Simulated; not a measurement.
# Se2C8Ba4, r2SCAN: a self-consistent calculation at fixed positions

Program: an electronic-structure code (development build), plane waves with its own PAW datasets. The cell is a known structure type with other elements put in, at an estimated volume. It was generated, and needn't be a real material.

## Input

Lengths are in Å, energies in eV and positions fractional. Keys for the starting density, mixing and convergence are left out.

```yaml
crystal:
  lattice:
    - [-3.338432, 0.0, 5.562958]
    - [3.338432, 0.0, 5.562958]
    - [3.338432, 6.891434, 0.0]
  atoms:
    - { symbol: Se, position: [0.125, 0.125, 0.25] }
    - { symbol: Se, position: [0.875, 0.875, 0.75] }
    - { symbol: C, position: [0.3036, 0.1386, 0.1018] }
    - { symbol: C, position: [0.1386, 0.3036, 0.3982] }
    - { symbol: C, position: [0.2596, 0.7982, 0.3982] }
    - { symbol: C, position: [0.7982, 0.2596, 0.1018] }
    - { symbol: C, position: [0.6964, 0.8614, 0.8982] }
    - { symbol: C, position: [0.8614, 0.6964, 0.6018] }
    - { symbol: C, position: [0.7404, 0.2018, 0.6018] }
    - { symbol: C, position: [0.2018, 0.7404, 0.8982] }
    - { symbol: Ba, position: [0.441, 0.441, 0.25] }
    - { symbol: Ba, position: [0.809, 0.809, 0.25] }
    - { symbol: Ba, position: [0.559, 0.559, 0.75] }
    - { symbol: Ba, position: [0.191, 0.191, 0.75] }
kpoints:
  mp_grid: { grid: [4, 4, 3], shift: [0.5, 0.5, 0.5] }
magnetization:
  spin_polarized: false
scf:
  occupations: { method: methfessel_paxton, width: 0.1896 }
  lower_state_search: "off"
hamiltonian:
  pseudopotentials: { kind: paw }
  xc: r2scan
basis:
  ecutwfc: 500
```

## Result

- Free energy: -36800.3027 eV per cell, -2628.5931 eV per atom (its zero depends on the PAW datasets)
- Energy extrapolated to zero smearing: -36800.2988 eV per cell
- Valence electrons: 104
- k-points at the start of the run: 16
- Spin: not polarised

Electrons near each atom are the smooth valence density's integral over a sphere (radii in Å: Se 1.40, C 1.06, Ba 1.40). The spheres may overlap, only waves up to 11 Å⁻¹ are summed, and the values aren't ionic charges.

| Atom | Electrons |
|---|---|
| Se 1 | 16.56 |
| Se 2 | 16.56 |
| C 3 | 3.70 |
| C 4 | 3.70 |
| C 5 | 3.70 |
| C 6 | 3.70 |
| C 7 | 3.70 |
| C 8 | 3.70 |
| C 9 | 3.70 |
| C 10 | 3.70 |
| Ba 11 | 7.51 |
| Ba 12 | 7.51 |
| Ba 13 | 7.51 |
| Ba 14 | 7.51 |

Long-wave Fourier components of the smooth valence density, as its integral over the cell times exp(-iG·r), in electrons:

| h k l | d, Å | Re | Im |
|---|---|---|---|
| 0 1 0 | 5.287 | 15.4 | 0.00 |
| 0 1 1 | 5.287 | -15.4 | 0.00 |
| 1 0 0 | 5.287 | 15.4 | 0.00 |
| 1 0 -1 | 5.287 | 15.4 | 0.00 |
| 1 1 1 | 4.329 | -15.4 | 0.00 |
| 1 1 -1 | 4.329 | 15.4 | 0.00 |
| 0 1 2 | 3.583 | -20.3 | 0.00 |
| 0 1 -1 | 3.583 | 20.3 | 0.00 |
| 1 0 1 | 3.583 | -20.3 | 0.00 |
| 1 0 -2 | 3.583 | -20.3 | 0.00 |
| 0 0 2 | 3.446 | -33.8 | 0.00 |
| 1 2 0 | 3.156 | -29.2 | 0.00 |
| 1 2 1 | 3.156 | -29.2 | 0.00 |
| 2 1 0 | 3.156 | -29.2 | 0.00 |

This state isn't known to be the ground state.
